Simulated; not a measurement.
# FeCl2, a composed functional: a self-consistent calculation at fixed positions

Program: an electronic-structure code (development build), plane waves with its own PAW datasets. The cell is a known structure type with other elements put in, at an estimated volume. It was generated, and needn't be a real material.

## Input

Lengths are in Å, energies in eV and positions fractional. Keys for the starting density, mixing and convergence are left out.

```yaml
crystal:
  lattice:
    - [6.20966, 0.0, 0.0]
    - [-1.027326, 3.421008, 0.0]
    - [0.0, -1.864753, 3.046544]
  atoms:
    - { symbol: Fe, position: [0.0, 0.0, 0.0] }
    - { symbol: Cl, position: [0.75, 0.5, 0.25] }
    - { symbol: Cl, position: [0.25, 0.5, 0.75] }
kpoints:
  mp_grid: { grid: [3, 6, 6], shift: [0.0, 0.5, 0.0] }
magnetization:
  spin_polarized: false
scf:
  occupations: { method: cold, width: 0.1663 }
  lower_state_search: "off"
hamiltonian:
  pseudopotentials: { kind: paw }
  xc: { exchange: r2scan, correlation: pbesol }
basis:
  ecutwfc: 500
```

## Result

- Free energy: -6664.7833 eV per cell, -2221.5944 eV per atom (its zero depends on the PAW datasets)
- Energy extrapolated to zero smearing: -6664.7833 eV per cell
- Valence electrons: 30
- k-points at the start of the run: 33
- Spin: not polarised

Electrons near each atom are the smooth valence density's integral over a sphere (radii in Å: Fe 1.40, Cl 1.28). The spheres may overlap, only waves up to 11 Å⁻¹ are summed, and the values aren't ionic charges.

| Atom | Electrons |
|---|---|
| Fe 1 | 15.08 |
| Cl 2 | 6.21 |
| Cl 3 | 6.21 |

Long-wave Fourier components of the smooth valence density, as its integral over the cell times exp(-iG·r), in electrons:

| h k l | d, Å | Re | Im |
|---|---|---|---|
| 1 0 0 | 5.857 | 14.3 | 0.00 |
| 0 0 1 | 3.046 | 11.4 | 0.00 |
| 0 1 -1 | 3.046 | 11.4 | 0.00 |
| 1 -1 0 | 3.046 | 11.4 | 0.00 |
| 2 0 0 | 2.929 | 4.51 | 0.00 |
| 1 0 -1 | 2.918 | 4.48 | 0.00 |
| 0 1 0 | 2.918 | 4.48 | 0.00 |
| 1 -1 1 | 2.918 | 4.48 | 0.00 |
| 1 0 1 | 2.529 | 15.4 | 0.00 |
| 2 -1 0 | 2.529 | 15.4 | 0.00 |
| 1 1 -1 | 2.529 | 15.4 | 0.00 |
| 2 0 -1 | 2.322 | 9.55 | 0.00 |
| 2 -1 1 | 2.322 | 9.55 | 0.00 |
| 1 1 0 | 2.322 | 9.55 | 0.00 |

This state isn't known to be the ground state.
